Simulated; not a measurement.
# ErSi2Au2, a composed functional: a self-consistent calculation at fixed positions

Program: an electronic-structure code (development build), plane waves with its own PAW datasets. The cell is a known structure type with other elements put in, at an estimated volume. It was generated, and needn't be a real material.

## Input

Lengths are in Å, energies in eV and positions fractional. Keys for the starting density, mixing and convergence are left out.

```yaml
crystal:
  lattice:
    - [0.0, 4.245593, 0.0]
    - [4.245593, 0.0, 0.0]
    - [2.122797, 2.122797, -4.982723]
  atoms:
    - { symbol: Er, position: [0.0, 0.0, 0.0] }
    - { symbol: Si, position: [0.39, 0.39, 0.22] }
    - { symbol: Si, position: [0.61, 0.61, 0.78] }
    - { symbol: Au, position: [0.75, 0.25, 0.5] }
    - { symbol: Au, position: [0.25, 0.75, 0.5] }
kpoints:
  mp_grid: { grid: [5, 5, 4], shift: [0.0, 0.0, 0.0] }
magnetization:
  spin_polarized: false
scf:
  occupations: { method: fermi_dirac }
  lower_state_search: "off"
hamiltonian:
  pseudopotentials: { kind: paw }
  xc: { exchange: pbe, correlation: pbe }
basis:
  ecutwfc: 420
```

## Result

- Free energy: -39659.0288 eV per cell, -7931.8058 eV per atom (its zero depends on the PAW datasets)
- Energy extrapolated to zero smearing: -39658.7413 eV per cell
- Valence electrons: 68
- k-points at the start of the run: 33
- Spin: not polarised

Electrons near each atom are the smooth valence density's integral over a sphere (radii in Å: Er 1.40, Si 1.40, Au 1.40). The spheres may overlap, only waves up to 11 Å⁻¹ are summed, and the values aren't ionic charges.

| Atom | Electrons |
|---|---|
| Er 1 | 19.98 |
| Si 2 | 3.72 |
| Si 3 | 3.72 |
| Au 4 | 18.07 |
| Au 5 | 18.07 |

Long-wave Fourier components of the smooth valence density, as the integral over the cell of the density times exp(-iG·r), in electrons:

| h k l | d, Å | Re | Im |
|---|---|---|---|
| 0 0 1 | 4.983 | -12.0 | 0.00 |
| 0 1 0 | 3.906 | 13.9 | 0.00 |
| 0 1 1 | 3.906 | 13.9 | 0.00 |
| 1 0 0 | 3.906 | 13.9 | 0.00 |
| 1 0 1 | 3.906 | 13.9 | 0.00 |
| 1 1 1 | 3.002 | -6.75 | 0.00 |
| 1 -1 0 | 3.002 | -6.75 | 0.00 |
| 0 1 -1 | 2.616 | 13.7 | 0.00 |
| 1 0 -1 | 2.616 | 13.7 | 0.00 |
| 0 1 2 | 2.616 | 13.7 | 0.00 |
| 1 0 2 | 2.616 | 13.7 | 0.00 |
| 1 1 0 | 2.571 | 33.3 | 0.00 |
| 1 1 2 | 2.571 | 33.3 | 0.00 |
| 1 -1 1 | 2.571 | 33.3 | 0.00 |

This state isn't known to be the ground state. Spin polarisation was switched off, and a magnetic state may lie much lower.
